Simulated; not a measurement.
# Fe2O6Ba2, r2SCAN: a self-consistent calculation at fixed positions

Program: an electronic-structure code (development build), plane waves with its own PAW datasets. The cell matches entry 4124844 of the Crystallography Open Database, at 1.002 times its volume per atom.

## Input

Lengths are in Å, energies in eV and positions fractional. Keys for the starting density, mixing and convergence are left out.

```yaml
crystal:
  lattice:
    - [4.02236485, 4.02236485, 0.0]
    - [0.0, 4.02236485, 4.02236485]
    - [4.02236485, 0.0, 4.02236485]
  atoms:
    - { symbol: Fe, position: [0.25, 0.25, 0.25], spin: 4.0 }
    - { symbol: Fe, position: [0.75, 0.75, 0.75], spin: 4.0 }
    - { symbol: O, position: [0.0, 0.5, 0.5] }
    - { symbol: O, position: [0.5, 0.0, 0.0] }
    - { symbol: O, position: [0.0, 0.5, 0.0] }
    - { symbol: O, position: [0.5, 0.0, 0.5] }
    - { symbol: O, position: [0.0, 0.0, 0.5] }
    - { symbol: O, position: [0.5, 0.5, 0.0] }
    - { symbol: Ba, position: [0.0, 0.0, 0.0] }
    - { symbol: Ba, position: [0.5, 0.5, 0.5] }
kpoints:
  mp_grid: { grid: [4, 4, 4], shift: [0.0, 0.0, 0.0] }
magnetization:
  spin_polarized: true
scf:
  occupations: { method: fermi_dirac }
hamiltonian:
  pseudopotentials: { kind: paw }
  xc: r2scan
basis:
  ecutwfc: 500
```

## Result

- Free energy: -24318.3419 eV per cell, -2431.8342 eV per atom (its zero depends on the PAW datasets)
- Energy extrapolated to zero smearing: -24318.3076 eV per cell
- Valence electrons: 88
- k-points at the start of the run: 8
- Spin: collinear
- Total spin moment of the cell: about 8.0 μB

Electrons near each atom are the smooth valence density's integral over a sphere (radii in Å: Fe 1.40, O 0.95, Ba 1.40). The spheres may overlap, only waves up to 11 Å⁻¹ are summed, and the values aren't ionic charges. The spin moments are the program's own, from other spheres that don't overlap.

| Atom | Electrons | Spin moment, μB |
|---|---|---|
| Fe 1 | 15.79 | 3.38 |
| Fe 2 | 15.79 | 3.38 |
| O 3 | 5.65 | 0.12 |
| O 4 | 5.65 | 0.12 |
| O 5 | 5.65 | 0.12 |
| O 6 | 5.65 | 0.12 |
| O 7 | 5.65 | 0.12 |
| O 8 | 5.65 | 0.12 |
| Ba 9 | 7.40 | 0.01 |
| Ba 10 | 7.40 | 0.01 |

Long-wave Fourier components of the smooth valence density, as its integral over the cell times exp(-iG·r), in electrons:

| h k l | d, Å | Re | Im |
|---|---|---|---|
| 0 1 1 | 4.022 | -25.2 | 0.00 |
| 1 0 1 | 4.022 | -25.2 | 0.00 |
| 1 1 0 | 4.022 | -25.2 | 0.00 |
| 0 1 -1 | 2.844 | 19.0 | 0.00 |
| 1 0 -1 | 2.844 | 19.0 | 0.00 |
| 1 1 2 | 2.844 | 19.0 | 0.00 |
| 1 2 1 | 2.844 | 19.0 | 0.00 |
| 1 -1 0 | 2.844 | 19.0 | 0.00 |
| 2 1 1 | 2.844 | 19.0 | 0.00 |
| 0 0 2 | 2.322 | 6.52 | 0.00 |
| 0 2 0 | 2.322 | 6.52 | 0.00 |
| 2 0 0 | 2.322 | 6.52 | 0.00 |
| 2 2 2 | 2.322 | 6.52 | 0.00 |
| 0 2 2 | 2.011 | 36.8 | 0.00 |

This state isn't known to be the ground state.
